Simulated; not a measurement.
# Ge4Pd4, LDA: a self-consistent calculation at fixed positions

Program: an electronic-structure code (development build), plane waves with its own PAW datasets. The cell is disordered. It was generated, and needn't be a real material.

## Input

Lengths are in Å, energies in eV and positions fractional. Keys for the starting density, mixing and convergence are left out.

```yaml
crystal:
  lattice:
    - [5.427269, -0.173819, -0.468171]
    - [0.089024, 5.744439, -1.231859]
    - [-0.704533, 0.183236, 4.52302]
  atoms:
    - { symbol: Ge, position: [0.594806, 0.289368, 0.271273] }
    - { symbol: Ge, position: [0.752415, 0.112926, 0.825002] }
    - { symbol: Ge, position: [0.346754, 0.906308, 0.885482] }
    - { symbol: Ge, position: [0.361849, 0.715186, 0.337129] }
    - { symbol: Pd, position: [0.467428, 0.471276, 0.775772] }
    - { symbol: Pd, position: [0.866763, 0.827629, 0.382068] }
    - { symbol: Pd, position: [0.958812, 0.484389, 0.722461] }
    - { symbol: Pd, position: [0.141167, 0.186464, 0.298102] }
kpoints:
  mp_grid: { grid: [4, 3, 4], shift: [0.0, 0.0, 0.0] }
magnetization:
  spin_polarized: false
scf:
  occupations: { method: tetrahedron }
  lower_state_search: "off"
hamiltonian:
  pseudopotentials: { kind: paw }
  xc: lda
basis:
  ecutwfc: 420
```

## Result

- Free energy: -44240.7087 eV per cell, -5530.0886 eV per atom (its zero depends on the PAW datasets)
- Valence electrons: 128
- k-points at the start of the run: 26
- Spin: not polarised

Electrons near each atom are the smooth valence density's integral over a sphere (radii in Å: Ge 1.40, Pd 1.40). The spheres may overlap, only waves up to 11 Å⁻¹ are summed, and the values aren't ionic charges.

| Atom | Electrons |
|---|---|
| Ge 1 | 13.03 |
| Ge 2 | 13.00 |
| Ge 3 | 12.93 |
| Ge 4 | 12.90 |
| Pd 5 | 17.45 |
| Pd 6 | 17.18 |
| Pd 7 | 17.28 |
| Pd 8 | 17.27 |

Long-wave Fourier components of the smooth valence density, as its integral over the cell times exp(-iG·r), in electrons:

| h k l | d, Å | Re | Im |
|---|---|---|---|
| 0 1 0 | 5.785 | -3.83 | -6.13 |
| 1 0 0 | 5.288 | -4.56 | 0.06 |
| 0 0 1 | 4.380 | -8.87 | 1.63 |
| 1 -1 0 | 3.984 | -0.71 | 1.50 |
| 1 0 -1 | 3.864 | -4.67 | -0.04 |
| 0 1 -1 | 3.829 | 5.20 | 9.89 |
| 1 1 0 | 3.826 | 13.5 | 0.52 |
| 1 1 -1 | 3.416 | 6.54 | -5.68 |
| 0 1 1 | 3.231 | 6.43 | -23.3 |
| 1 -1 -1 | 3.043 | -10.0 | 20.9 |
| 1 0 1 | 3.031 | -19.4 | -5.88 |
| 0 2 0 | 2.893 | -4.34 | 7.37 |
| 1 -1 1 | 2.860 | -17.3 | -21.1 |
| 2 0 0 | 2.644 | 5.22 | 18.6 |

This state isn't known to be the ground state.
